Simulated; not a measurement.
# HfLi2F5, PBE: a self-consistent calculation at fixed positions

Program: an electronic-structure code (development build), plane waves with its own PAW datasets. The cell is a crystal's, with a point defect. It was generated, and needn't be a real material.

## Input

Lengths are in Å, energies in eV and positions fractional. Keys for the starting density, mixing and convergence are left out.

```yaml
crystal:
  lattice:
    - [2.506013, 4.341587, -9.0e-06]
    - [-2.506574, 4.341912, 0.000228]
    - [-0.000221, 0.000118, 4.681868]
  atoms:
    - { symbol: Hf, position: [0.009059, 0.018012, 0.021041] }
    - { symbol: Li, position: [0.35203, 0.324642, 0.472141] }
    - { symbol: Li, position: [0.683085, 0.643638, 0.516538] }
    - { symbol: F, position: [0.030793, 0.311293, 0.243443] }
    - { symbol: F, position: [0.678272, 0.017627, 0.254277] }
    - { symbol: F, position: [0.326651, 0.671606, 0.284711] }
    - { symbol: F, position: [0.673927, 0.324225, 0.752121] }
    - { symbol: F, position: [0.005842, 0.660844, 0.778466] }
kpoints:
  mp_grid: { grid: [4, 4, 4], shift: [0.0, 0.0, 0.5] }
magnetization:
  spin_polarized: false
scf:
  occupations: { method: fermi_dirac }
  lower_state_search: "off"
hamiltonian:
  pseudopotentials: { kind: paw }
  xc: pbe
basis:
  ecutwfc: 420
```

## Result

- Free energy: -20182.3084 eV per cell, -2522.7886 eV per atom (its zero depends on the PAW datasets)
- Energy extrapolated to zero smearing: -20182.2691 eV per cell
- Valence electrons: 67
- k-points at the start of the run: 32
- Spin: not polarised

Electrons near each atom are the smooth valence density's integral over a sphere (radii in Å: Hf 1.40, Li 1.40, F 0.96). The spheres may overlap, only waves up to 11 Å⁻¹ are summed, and the values aren't ionic charges.

| Atom | Electrons |
|---|---|
| Hf 1 | 24.40 |
| Li 2 | 3.51 |
| Li 3 | 3.06 |
| F 4 | 6.82 |
| F 5 | 6.76 |
| F 6 | 6.74 |
| F 7 | 6.74 |
| F 8 | 6.71 |

Long-wave Fourier components of the smooth valence density, as its integral over the cell times exp(-iG·r), in electrons:

| h k l | d, Å | Re | Im |
|---|---|---|---|
| 0 0 1 | 4.682 | 16.5 | -9.10 |
| 1 1 0 | 4.342 | 22.3 | 2.77 |
| 0 1 0 | 4.341 | 13.0 | -3.77 |
| 1 0 0 | 4.341 | 22.3 | 3.20 |
| 1 1 1 | 3.184 | 13.3 | -2.49 |
| 0 1 1 | 3.184 | 18.0 | -11.0 |
| 1 1 -1 | 3.183 | 21.5 | -2.49 |
| 1 0 -1 | 3.183 | 27.6 | -0.51 |
| 0 1 -1 | 3.183 | 20.8 | 6.35 |
| 1 0 1 | 3.183 | 15.2 | -0.07 |
| 1 2 0 | 2.507 | 7.25 | 0.35 |
| 2 1 0 | 2.506 | 4.46 | -6.54 |
| 1 -1 0 | 2.506 | 6.58 | 5.13 |
| 0 0 2 | 2.341 | -5.59 | 0.05 |

This state isn't known to be the ground state.
